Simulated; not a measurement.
# Mn2NbSi2, a composed functional: a self-consistent calculation at fixed positions

Program: an electronic-structure code (development build), plane waves with its own PAW datasets. The cell is a known structure type with other elements put in, at an estimated volume. It was generated, and needn't be a real material.

## Input

Lengths are in Å, energies in eV and positions fractional. Keys for the starting density, mixing and convergence are left out.

```yaml
crystal:
  lattice:
    - [3.288927, 0.0, 0.0]
    - [1.644463, -6.220501, 0.0]
    - [0.0, 0.0, -3.260974]
  atoms:
    - { symbol: Mn, position: [0.14491, 0.71018, 0.0] }
    - { symbol: Mn, position: [0.85509, 0.28982, 0.0] }
    - { symbol: Nb, position: [0.5, 0.0, 0.5] }
    - { symbol: Si, position: [0.2937, 0.4126, 0.5] }
    - { symbol: Si, position: [0.7063, 0.5874, 0.5] }
kpoints:
  mp_grid: { grid: [6, 3, 6], shift: [0.0, 0.5, 0.5] }
magnetization:
  spin_polarized: false
scf:
  occupations: { method: gaussian, width: 0.0817 }
  lower_state_search: "off"
hamiltonian:
  pseudopotentials: { kind: paw }
  xc: { exchange: { slater: 0.29, pbe: 0.71 }, correlation: vwn5 }
basis:
  ecutwfc: 420
```

## Result

- Free energy: -13628.5350 eV per cell, -2725.7070 eV per atom (its zero depends on the PAW datasets)
- Energy extrapolated to zero smearing: -13628.5135 eV per cell
- Valence electrons: 51
- k-points at the start of the run: 30
- Spin: not polarised

Electrons near each atom are the smooth valence density's integral over a sphere (radii in Å: Mn 1.40, Nb 1.40, Si 1.40). The spheres may overlap, only waves up to 11 Å⁻¹ are summed, and the values aren't ionic charges.

| Atom | Electrons |
|---|---|
| Mn 1 | 14.92 |
| Mn 2 | 14.92 |
| Nb 3 | 11.29 |
| Si 4 | 4.74 |
| Si 5 | 4.74 |

Long-wave Fourier components of the smooth valence density, as its integral over the cell times exp(-iG·r), in electrons:

| h k l | d, Å | Re | Im |
|---|---|---|---|
| 0 1 0 | 6.221 | -0.90 | 0.00 |
| 0 0 1 | 3.261 | 11.8 | 0.00 |
| 1 0 0 | 3.180 | 5.36 | 0.00 |
| 1 1 0 | 3.180 | 5.36 | 0.00 |
| 0 2 0 | 3.110 | -10.5 | 0.00 |
| 0 1 1 | 2.888 | -9.72 | 0.00 |
| 0 1 -1 | 2.888 | -9.72 | 0.00 |
| 1 2 0 | 2.577 | -21.9 | 0.00 |
| 1 -1 0 | 2.577 | -21.9 | 0.00 |
| 1 1 1 | 2.277 | 15.3 | 0.00 |
| 1 1 -1 | 2.277 | 15.3 | 0.00 |
| 1 0 1 | 2.277 | 15.3 | 0.00 |
| 1 0 -1 | 2.277 | 15.3 | 0.00 |
| 0 2 1 | 2.251 | -19.6 | 0.00 |

This state isn't known to be the ground state.
